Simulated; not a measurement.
# KO8AuS2, PBEsol: a self-consistent calculation at fixed positions

Program: an electronic-structure code (development build), plane waves with its own PAW datasets. The cell is a known structure type with other elements put in, at an estimated volume, with no exact symmetry. It was generated, and needn't be a real material.

## Input

Lengths are in Å, energies in eV and positions fractional. Keys for the starting density, mixing and convergence are left out.

```yaml
crystal:
  lattice:
    - [0.03542418, 5.22300662, 0.08108765]
    - [5.16502578, -2.57494841, -0.11343477]
    - [3.25374545, -0.08037133, -6.57239993]
  atoms:
    - { symbol: K, position: [0.513026, 0.992457, 0.500891] }
    - { symbol: O, position: [0.675226, 0.359511, 0.073688] }
    - { symbol: O, position: [0.327796, 0.641742, 0.924398] }
    - { symbol: Au, position: [0.002381, 0.994628, 0.01308] }
    - { symbol: O, position: [0.368323, 0.237803, 0.785059] }
    - { symbol: O, position: [0.133608, 0.758352, 0.202862] }
    - { symbol: O, position: [0.625412, 0.757799, 0.213254] }
    - { symbol: O, position: [0.851342, 0.230757, 0.799102] }
    - { symbol: S, position: [0.702371, 0.427358, 0.835138] }
    - { symbol: S, position: [0.299398, 0.60351, 0.159309] }
    - { symbol: O, position: [0.865919, 0.718539, 0.672063] }
    - { symbol: O, position: [0.169221, 0.291589, 0.33624] }
kpoints:
  mp_grid: { grid: [4, 4, 3], shift: [0.5, 0.0, 0.5] }
magnetization:
  spin_polarized: false
scf:
  occupations: { method: cold, width: 0.0223 }
  lower_state_search: "off"
hamiltonian:
  pseudopotentials: { kind: paw }
  xc: pbesol
basis:
  ecutwfc: 420
```

## Result

- Free energy: -20771.5958 eV per cell, -1730.9663 eV per atom (its zero depends on the PAW datasets)
- Energy extrapolated to zero smearing: -20771.5958 eV per cell
- Valence electrons: 88
- k-points at the start of the run: 24
- Spin: not polarised

Electrons near each atom are the smooth valence density's integral over a sphere (radii in Å: K 1.40, O 0.95, Au 1.40, S 1.32). The spheres may overlap, only waves up to 11 Å⁻¹ are summed, and the values aren't ionic charges.

| Atom | Electrons |
|---|---|
| K 1 | 7.79 |
| O 2 | 5.65 |
| O 3 | 5.62 |
| Au 4 | 18.26 |
| O 5 | 5.61 |
| O 6 | 5.85 |
| O 7 | 5.71 |
| O 8 | 5.65 |
| S 9 | 7.89 |
| S 10 | 7.83 |
| O 11 | 5.87 |
| O 12 | 5.73 |

Long-wave Fourier components of the smooth valence density, as its integral over the cell times exp(-iG·r), in electrons:

| h k l | d, Å | Re | Im |
|---|---|---|---|
| 0 0 1 | 6.524 | 24.5 | -1.03 |
| 0 1 1 | 4.989 | 11.8 | -0.06 |
| 0 1 0 | 4.611 | 7.67 | 1.48 |
| 1 0 0 | 4.596 | 6.62 | -0.13 |
| 1 -1 0 | 4.492 | 8.81 | -0.54 |
| 1 -1 -1 | 4.225 | 3.45 | -0.14 |
| 1 0 1 | 4.170 | 3.61 | -0.67 |
| 0 1 2 | 3.529 | 31.1 | -2.41 |
| 1 0 -1 | 3.447 | 18.9 | 0.48 |
| 1 -1 1 | 3.332 | 17.2 | -2.38 |
| 0 0 2 | 3.262 | 0.14 | -1.81 |
| 0 1 -1 | 3.148 | -7.74 | 1.16 |
| 1 -1 -2 | 3.022 | 10.8 | 1.88 |
| 1 0 2 | 2.953 | 10.3 | -2.28 |

This state isn't known to be the ground state.
